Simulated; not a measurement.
# Pb2Br2P2H2, PBE: a self-consistent calculation at fixed positions

Program: an electronic-structure code (development build), plane waves with its own PAW datasets. The cell is a known structure type with other elements put in, at an estimated volume. It was generated, and needn't be a real material.

## Input

Lengths are in Å, energies in eV and positions fractional. Keys for the starting density, mixing and convergence are left out.

```yaml
crystal:
  lattice:
    - [0.0, 4.292426, 0.0]
    - [5.820919, -2.146213, 0.0]
    - [-2.273528, 2.146213, -6.89064]
  atoms:
    - { symbol: Pb, position: [0.1719, 0.103, 0.7592] }
    - { symbol: Pb, position: [0.8281, 0.897, 0.2408] }
    - { symbol: Br, position: [0.4332, 0.6754, 0.809] }
    - { symbol: Br, position: [0.5668, 0.3246, 0.191] }
    - { symbol: P, position: [0.198, 0.805, 0.409] }
    - { symbol: P, position: [0.802, 0.195, 0.591] }
    - { symbol: H, position: [0.108, 0.626, 0.41] }
    - { symbol: H, position: [0.892, 0.374, 0.59] }
kpoints:
  mp_grid: { grid: [5, 3, 3], shift: [0.5, 0.0, 0.0] }
magnetization:
  spin_polarized: false
scf:
  occupations: { method: fermi_dirac, width: 0.1481 }
  lower_state_search: "off"
hamiltonian:
  pseudopotentials: { kind: paw }
  xc: pbe
basis:
  ecutwfc: 420
```

## Result

- Free energy: -30916.0496 eV per cell, -3864.5062 eV per atom (its zero depends on the PAW datasets)
- Energy extrapolated to zero smearing: -30915.9099 eV per cell
- Valence electrons: 54
- k-points at the start of the run: 23
- Spin: not polarised

Electrons near each atom are the smooth valence density's integral over a sphere (radii in Å: Pb 1.40, Br 1.40, P 1.39, H 0.66). The spheres may overlap, only waves up to 11 Å⁻¹ are summed, and the values aren't ionic charges.

| Atom | Electrons |
|---|---|
| Pb 1 | 12.05 |
| Pb 2 | 12.05 |
| Br 3 | 5.99 |
| Br 4 | 5.99 |
| P 5 | 5.14 |
| P 6 | 5.14 |
| H 7 | 1.10 |
| H 8 | 1.10 |

Long-wave Fourier components of the smooth valence density, as its integral over the cell times exp(-iG·r), in electrons:

| h k l | d, Å | Re | Im |
|---|---|---|---|
| 0 0 1 | 6.891 | -2.72 | 0.00 |
| 0 1 0 | 5.528 | 14.3 | 0.00 |
| 0 1 -1 | 5.175 | -10.4 | 0.00 |
| 1 0 0 | 3.965 | 4.12 | 0.00 |
| 1 -1 1 | 3.965 | 4.11 | 0.00 |
| 0 1 1 | 3.773 | 6.43 | 0.00 |
| 1 0 1 | 3.731 | 11.2 | 0.00 |
| 1 -1 0 | 3.731 | 11.2 | 0.00 |
| 0 1 -2 | 3.449 | -2.74 | 0.00 |
| 0 0 2 | 3.445 | -19.5 | 0.00 |
| 1 0 -1 | 3.203 | -17.6 | 0.00 |
| 1 -1 2 | 3.203 | -17.6 | 0.00 |
| 0 2 -1 | 2.898 | -17.3 | 0.00 |
| 1 1 0 | 2.877 | 5.12 | 0.00 |

This state isn't known to be the ground state.
